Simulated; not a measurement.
# Sb4Be4Na4, PBE: a self-consistent calculation at fixed positions

Program: an electronic-structure code (development build), plane waves with its own PAW datasets. The cell is strained, with displaced atoms. It was generated, and needn't be a real material.

## Input

Lengths are in Å, energies in eV and positions fractional. Keys for the starting density, mixing and convergence are left out.

```yaml
crystal:
  lattice:
    - [6.122137, 3.286299, -0.062384]
    - [-2.172967, 3.515371, 0.202554]
    - [3.849624, 0.23948, 9.079695]
  atoms:
    - { symbol: Sb, position: [0.042365, 0.594274, 0.223157] }
    - { symbol: Sb, position: [0.553577, 0.128418, 0.24988] }
    - { symbol: Sb, position: [0.442937, 0.849867, 0.748453] }
    - { symbol: Sb, position: [0.963394, 0.381235, 0.746024] }
    - { symbol: Be, position: [0.317484, 0.386578, 0.749183] }
    - { symbol: Be, position: [0.795688, 0.857734, 0.765344] }
    - { symbol: Be, position: [0.225885, 0.144836, 0.246524] }
    - { symbol: Be, position: [0.7122, 0.624695, 0.241418] }
    - { symbol: Na, position: [0.01984, 0.015489, 0.99568] }
    - { symbol: Na, position: [0.508975, 0.507593, 0.007521] }
    - { symbol: Na, position: [0.254955, 0.736228, 0.497423] }
    - { symbol: Na, position: [0.745112, 0.230732, 0.501183] }
kpoints:
  mp_grid: { grid: [3, 5, 2], shift: [0.5, 0.0, 0.5] }
magnetization:
  spin_polarized: false
scf:
  occupations: { method: fermi_dirac }
  lower_state_search: "off"
hamiltonian:
  pseudopotentials: { kind: paw }
  xc: pbe
basis:
  ecutwfc: 420
```

## Result

- Free energy: -32255.4076 eV per cell, -2687.9506 eV per atom (its zero depends on the PAW datasets)
- Energy extrapolated to zero smearing: -32255.3997 eV per cell
- Valence electrons: 104
- k-points at the start of the run: 15
- Spin: not polarised

Electrons near each atom are the smooth valence density's integral over a sphere (radii in Å: Sb 1.40, Be 1.31, Na 1.40). The spheres may overlap, only waves up to 11 Å⁻¹ are summed, and the values aren't ionic charges.

| Atom | Electrons |
|---|---|
| Sb 1 | 13.35 |
| Sb 2 | 13.41 |
| Sb 3 | 13.43 |
| Sb 4 | 13.34 |
| Be 5 | 2.16 |
| Be 6 | 1.87 |
| Be 7 | 1.85 |
| Be 8 | 2.09 |
| Na 9 | 8.30 |
| Na 10 | 8.27 |
| Na 11 | 8.26 |
| Na 12 | 8.25 |

Long-wave Fourier components of the smooth valence density, as the integral over the cell of the density times exp(-iG·r), in electrons:

| h k l | d, Å | Re | Im |
|---|---|---|---|
| 0 0 1 | 9.178 | 2.18 | -0.04 |
| 1 0 0 | 6.516 | -0.08 | -1.26 |
| 1 0 1 | 6.459 | 4.74 | -0.06 |
| 1 0 -1 | 4.619 | 0.13 | -1.80 |
| 0 0 2 | 4.589 | -20.6 | -4.88 |
| 1 0 2 | 4.558 | -0.93 | -2.92 |
| 0 1 0 | 4.097 | -3.22 | -0.65 |
| 0 1 -1 | 3.930 | 1.66 | 0.54 |
| 1 -1 1 | 3.632 | 6.83 | -1.22 |
| 0 1 1 | 3.577 | -4.57 | 1.04 |
| 1 -1 0 | 3.490 | -32.8 | 3.78 |
| 2 0 1 | 3.467 | 5.03 | -3.21 |
| 1 1 0 | 3.447 | 7.33 | -1.93 |
| 1 1 1 | 3.310 | 29.9 | 0.16 |

This state isn't known to be the ground state.
